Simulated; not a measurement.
# Tl4S4, a composed functional: a self-consistent calculation at fixed positions

Program: an electronic-structure code (development build), plane waves with its own PAW datasets. The cell is a known structure type with other elements put in, at an estimated volume, with no exact symmetry. It was generated, and needn't be a real material.

## Input

Lengths are in Å, energies in eV and positions fractional. Keys for the starting density, mixing and convergence are left out.

```yaml
crystal:
  lattice:
    - [-3.80075279, 3.73639703, 3.31535361]
    - [3.7661547, -3.73379256, 3.27275686]
    - [3.82458442, 3.75762419, -3.31237167]
  atoms:
    - { symbol: Tl, position: [0.765769, 0.264958, 0.50465] }
    - { symbol: Tl, position: [0.257883, 0.738625, 0.507718] }
    - { symbol: Tl, position: [0.239915, 0.243825, 0.007498] }
    - { symbol: Tl, position: [0.748314, 0.750949, 0.995798] }
    - { symbol: S, position: [0.687469, 0.204801, 0.865137] }
    - { symbol: S, position: [0.214796, 0.350492, 0.516252] }
    - { symbol: S, position: [0.33116, 0.818962, 0.145899] }
    - { symbol: S, position: [0.805735, 0.669096, 0.478108] }
kpoints:
  mp_grid: { grid: [4, 4, 4], shift: [0.5, 0.5, 0.5] }
magnetization:
  spin_polarized: false
scf:
  occupations: { method: fermi_dirac }
  lower_state_search: "off"
hamiltonian:
  pseudopotentials: { kind: paw }
  xc: { exchange: { b88: 0.22, rpw86: 0.78 }, correlation: lda }
basis:
  ecutwfc: 420
```

## Result

- Free energy: -50178.5334 eV per cell, -6272.3167 eV per atom (its zero depends on the PAW datasets)
- Energy extrapolated to zero smearing: -50178.5294 eV per cell
- Valence electrons: 76
- k-points at the start of the run: 32
- Spin: not polarised

Electrons near each atom are the smooth valence density's integral over a sphere (radii in Å: Tl 1.40, S 1.32). The spheres may overlap, only waves up to 11 Å⁻¹ are summed, and the values aren't ionic charges.

| Atom | Electrons |
|---|---|
| Tl 1 | 11.39 |
| Tl 2 | 11.44 |
| Tl 3 | 11.23 |
| Tl 4 | 11.24 |
| S 5 | 5.32 |
| S 6 | 5.43 |
| S 7 | 5.33 |
| S 8 | 5.35 |

Long-wave Fourier components of the smooth valence density, as its integral over the cell times exp(-iG·r), in electrons:

| h k l | d, Å | Re | Im |
|---|---|---|---|
| 0 0 1 | 5.350 | -3.21 | 0.21 |
| 1 -1 0 | 5.316 | -3.00 | 1.53 |
| 1 0 -1 | 5.001 | 0.82 | 0.27 |
| 1 0 0 | 4.950 | -0.37 | 0.06 |
| 0 1 0 | 4.950 | -2.85 | 0.10 |
| 0 1 -1 | 4.946 | 2.41 | -0.06 |
| 1 -1 -1 | 3.795 | 24.8 | -0.05 |
| 1 -1 1 | 3.747 | 24.2 | -1.51 |
| 1 1 -1 | 3.294 | -17.7 | -1.75 |
| 1 0 -2 | 3.029 | 10.1 | -0.14 |
| 2 -1 -1 | 3.017 | -6.39 | 0.56 |
| 0 1 1 | 3.006 | 9.41 | -0.76 |
| 0 1 -2 | 3.004 | -7.19 | 0.16 |
| 1 0 1 | 2.994 | -6.46 | 0.55 |

This state isn't known to be the ground state.
